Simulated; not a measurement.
# Ag6Pd4Rb2, r2SCAN: a self-consistent calculation at fixed positions

Program: an electronic-structure code (development build), plane waves with its own PAW datasets. The cell is a known structure type with other elements put in, at an estimated volume. It was generated, and needn't be a real material.

## Input

Lengths are in Å, energies in eV and positions fractional. Keys for the starting density, mixing and convergence are left out.

```yaml
crystal:
  lattice:
    - [0.0, 4.160874, 0.0]
    - [7.861946, -2.080437, 0.0]
    - [3.389455, 0.0, -7.641534]
  atoms:
    - { symbol: Ag, position: [0.0568, 0.1136, 0.601] }
    - { symbol: Ag, position: [0.9432, 0.8864, 0.399] }
    - { symbol: Pd, position: [0.5192, 0.0384, 0.7801] }
    - { symbol: Pd, position: [0.4808, 0.9616, 0.2199] }
    - { symbol: Ag, position: [0.5922, 0.1844, 0.3559] }
    - { symbol: Ag, position: [0.4078, 0.8156, 0.6441] }
    - { symbol: Ag, position: [0.6891, 0.3782, 0.5587] }
    - { symbol: Ag, position: [0.3109, 0.6218, 0.4413] }
    - { symbol: Pd, position: [0.1993, 0.3986, 0.3029] }
    - { symbol: Pd, position: [0.8007, 0.6014, 0.6971] }
    - { symbol: Rb, position: [0.1358, 0.2716, 0.9531] }
    - { symbol: Rb, position: [0.8642, 0.7284, 0.0469] }
kpoints:
  mp_grid: { grid: [5, 3, 3], shift: [0.5, 0.5, 0.0] }
magnetization:
  spin_polarized: false
scf:
  occupations: { method: fermi_dirac }
  lower_state_search: "off"
hamiltonian:
  pseudopotentials: { kind: paw }
  xc: r2scan
basis:
  ecutwfc: 500
```

## Result

- Free energy: -80119.0612 eV per cell, -6676.5884 eV per atom (its zero depends on the PAW datasets)
- Energy extrapolated to zero smearing: -80119.0187 eV per cell
- Valence electrons: 204
- k-points at the start of the run: 23
- Spin: not polarised

Electrons near each atom are the smooth valence density's integral over a sphere (radii in Å: Ag 1.40, Pd 1.40, Rb 1.40). The spheres may overlap, only waves up to 11 Å⁻¹ are summed, and the values aren't ionic charges.

| Atom | Electrons |
|---|---|
| Ag 1 | 18.32 |
| Ag 2 | 18.32 |
| Pd 3 | 17.52 |
| Pd 4 | 17.52 |
| Ag 5 | 18.31 |
| Ag 6 | 18.31 |
| Ag 7 | 18.30 |
| Ag 8 | 18.30 |
| Pd 9 | 17.44 |
| Pd 10 | 17.44 |
| Rb 11 | 7.50 |
| Rb 12 | 7.50 |

Long-wave Fourier components of the smooth valence density, as its integral over the cell times exp(-iG·r), in electrons:

| h k l | d, Å | Re | Im |
|---|---|---|---|
| 0 0 1 | 7.641 | -73.4 | 0.00 |
| 0 1 0 | 7.187 | 18.8 | 0.00 |
| 0 1 1 | 6.785 | -3.02 | 0.00 |
| 0 1 -1 | 4.417 | 14.6 | 0.00 |
| 0 1 2 | 4.141 | -8.08 | 0.00 |
| 1 0 0 | 3.997 | -19.9 | 0.00 |
| 1 -1 0 | 3.997 | -19.9 | 0.00 |
| 0 2 1 | 3.921 | 26.2 | 0.00 |
| 0 0 2 | 3.821 | -15.0 | 0.00 |
| 1 0 1 | 3.718 | -14.4 | 0.00 |
| 1 -1 -1 | 3.718 | -14.4 | 0.00 |
| 0 2 0 | 3.593 | 7.35 | 0.00 |
| 0 2 2 | 3.393 | -28.4 | 0.00 |
| 1 0 -1 | 3.388 | 17.2 | 0.00 |

This state isn't known to be the ground state.
